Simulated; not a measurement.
# PbS, B3LYP: a self-consistent calculation at fixed positions

Program: an electronic-structure code (development build), plane waves with its own PAW datasets. The cell is a known structure type with other elements put in, then strained and with its atoms displaced. It was generated, and needn't be a real material.

## Input

Lengths are in Å, energies in eV and positions fractional. Keys for the starting density, mixing and convergence are left out.

```yaml
crystal:
  lattice:
    - [0.022217, 2.912996, 2.944486]
    - [3.001148, 0.012601, 2.954102]
    - [3.006429, 2.927893, 0.00732]
  atoms:
    - { symbol: Pb, position: [0.978626, 0.980596, 0.018142] }
    - { symbol: S, position: [0.265731, 0.256889, 0.249665] }
kpoints:
  mp_grid: { grid: [3, 3, 3], shift: [0, 0, 0] }
magnetization:
  spin_polarized: false
scf:
  occupations: { method: fermi_dirac, width: 0.0944 }
hamiltonian:
  pseudopotentials: { kind: paw }
  xc: b3lyp
basis:
  ecutwfc: 420
```

## Result

The hybrid ran on the mesh above. Its free energy and density were then corrected to a 5×5×5 mesh, by adding the change that a BLYP run showed between the two meshes.

- Free energy: -12827.6396 eV per cell, -6413.8198 eV per atom (its zero depends on the PAW datasets)
- Valence electrons: 20
- k-points at the start of the run: 14
- Spin: not polarised

Electrons near each atom are the smooth valence density's integral over a sphere (radii in Å: Pb 1.40, S 1.32). The spheres may overlap, only waves up to 11 Å⁻¹ are summed, and the values aren't ionic charges.

| Atom | Electrons |
|---|---|
| Pb 1 | 12.20 |
| S 2 | 5.59 |

Long-wave Fourier components of the smooth valence density, as its integral over the cell times exp(-iG·r), in electrons:

| h k l | d, Å | Re | Im |
|---|---|---|---|
| 1 1 1 | 3.423 | 8.85 | 4.47 |
| 0 0 1 | 3.412 | 8.39 | -4.27 |
| 0 1 0 | 3.403 | 8.20 | -2.30 |
| 1 0 0 | 3.389 | 7.97 | -2.18 |
| 0 1 1 | 2.993 | 4.83 | 0.17 |
| 1 1 0 | 2.946 | 4.58 | 2.20 |
| 1 0 1 | 2.914 | 4.77 | 0.39 |
| 1 2 1 | 2.105 | 5.56 | 1.02 |
| 1 1 2 | 2.098 | 5.70 | -0.01 |
| 1 0 -1 | 2.093 | 5.51 | 1.02 |
| 1 -1 0 | 2.078 | 5.56 | -0.01 |
| 0 1 -1 | 2.072 | 5.41 | 1.01 |
| 2 1 1 | 2.071 | 5.33 | 1.00 |
| 1 2 2 | 1.805 | 3.40 | 0.09 |

This state isn't known to be the ground state.
